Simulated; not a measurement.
# Pb3Ho, PBE: a self-consistent calculation at fixed positions

Program: an electronic-structure code (development build), plane waves with its own PAW datasets. The cell matches entry 1538903 of the Crystallography Open Database, at 1.010 times its volume per atom.

## Input

Lengths are in Å, energies in eV and positions fractional. Keys for the starting density, mixing and convergence are left out.

```yaml
crystal:
  lattice:
    - [4.816745, 0.0, 0.0]
    - [0.0, 4.816745, 0.0]
    - [0.0, 0.0, 4.816745]
  atoms:
    - { symbol: Pb, position: [0.0, 0.5, 0.5] }
    - { symbol: Pb, position: [0.5, 0.0, 0.5] }
    - { symbol: Pb, position: [0.5, 0.5, 0.0] }
    - { symbol: Ho, position: [0.0, 0.0, 0.0] }
kpoints:
  mp_grid: { grid: [4, 4, 4], shift: [0.5, 0.5, 0.5] }
magnetization:
  spin_polarized: false
scf:
  occupations: { method: gaussian, width: 0.1171 }
  lower_state_search: "off"
hamiltonian:
  pseudopotentials: { kind: paw }
  xc: pbe
basis:
  ecutwfc: 420
```

## Result

- Free energy: -47037.4388 eV per cell, -11759.3597 eV per atom (its zero depends on the PAW datasets)
- Energy extrapolated to zero smearing: -47037.3012 eV per cell
- Valence electrons: 63
- k-points at the start of the run: 4
- Spin: not polarised

Electrons near each atom are the smooth valence density's integral over a sphere (radii in Å: Pb 1.40, Ho 1.40). The spheres may overlap, only waves up to 11 Å⁻¹ are summed, and the values aren't ionic charges.

| Atom | Electrons |
|---|---|
| Pb 1 | 12.06 |
| Pb 2 | 12.06 |
| Pb 3 | 12.06 |
| Ho 4 | 18.94 |

Long-wave Fourier components of the smooth valence density, as its integral over the cell times exp(-iG·r), in electrons:

| h k l | d, Å | Re | Im |
|---|---|---|---|
| 0 0 1 | 4.817 | 6.53 | 0.00 |
| 0 1 0 | 4.817 | 6.53 | 0.00 |
| 1 0 0 | 4.817 | 6.53 | 0.00 |
| 0 1 1 | 3.406 | 6.20 | 0.00 |
| 0 1 -1 | 3.406 | 6.20 | 0.00 |
| 1 0 1 | 3.406 | 6.20 | 0.00 |
| 1 0 -1 | 3.406 | 6.20 | 0.00 |
| 1 1 0 | 3.406 | 6.20 | 0.00 |
| 1 -1 0 | 3.406 | 6.20 | 0.00 |
| 1 1 1 | 2.781 | 33.5 | 0.00 |
| 1 1 -1 | 2.781 | 33.5 | 0.00 |
| 1 -1 1 | 2.781 | 33.5 | 0.00 |
| 1 -1 -1 | 2.781 | 33.5 | 0.00 |
| 0 0 2 | 2.408 | 28.6 | 0.00 |

This state isn't known to be the ground state.
